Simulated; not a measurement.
# Ti, PBE: a self-consistent calculation at fixed positions

Program: an electronic-structure code (development build), plane waves with its own PAW datasets. The cell is a known structure type with other elements put in, then strained and with its atoms displaced. It was generated, and needn't be a real material.

## Input

Lengths are in Å, energies in eV and positions fractional. Keys for the starting density, mixing and convergence are left out.

```yaml
crystal:
  lattice:
    - [-1.851587, 1.81563, 1.825964]
    - [1.861242, -1.781364, 1.801354]
    - [1.970185, 1.899963, -1.791698]
  atoms:
    - { symbol: Ti, position: [0.010769, 0.000547, 0.008482] }
kpoints:
  mp_grid: { grid: [7, 7, 6], shift: [0.5, 0.0, 0.5] }
magnetization:
  spin_polarized: false
scf:
  occupations: { method: fermi_dirac }
  lower_state_search: "off"
hamiltonian:
  pseudopotentials: { kind: paw }
  xc: pbe
basis:
  ecutwfc: 420
```

## Result

- Free energy: -2498.8648 eV per cell, -2498.8648 eV per atom (its zero depends on the PAW datasets)
- Energy extrapolated to zero smearing: -2498.8055 eV per cell
- Valence electrons: 12
- k-points at the start of the run: 147
- Spin: not polarised

Electrons near each atom are the smooth valence density's integral over a sphere (radii in Å: Ti 1.40). The spheres may overlap, only waves up to 11 Å⁻¹ are summed, and the values aren't ionic charges.

| Atom | Electrons |
|---|---|
| Ti 1 | 10.43 |

Long-wave Fourier components of the smooth valence density, as its integral over the cell times exp(-iG·r), in electrons:

| h k l | d, Å | Re | Im |
|---|---|---|---|
| 0 0 1 | 2.751 | 6.67 | -0.36 |
| 0 1 0 | 2.638 | 6.43 | -0.02 |
| 1 0 -1 | 2.626 | 6.40 | -0.09 |
| 1 0 0 | 2.618 | 6.38 | -0.43 |
| 1 -1 0 | 2.583 | 6.29 | -0.41 |
| 0 1 -1 | 2.570 | 6.27 | 0.31 |
| 1 -1 -1 | 1.913 | 4.62 | -0.05 |
| 1 -1 1 | 1.855 | 4.40 | -0.52 |
| 1 1 -1 | 1.813 | 4.30 | -0.08 |
| 0 1 1 | 1.581 | 3.40 | -0.19 |
| 1 0 -2 | 1.565 | 3.34 | 0.13 |
| 1 0 1 | 1.559 | 3.29 | -0.40 |
| 0 1 -2 | 1.537 | 3.20 | 0.33 |
| 1 1 0 | 1.526 | 3.15 | -0.22 |

This state isn't known to be the ground state.
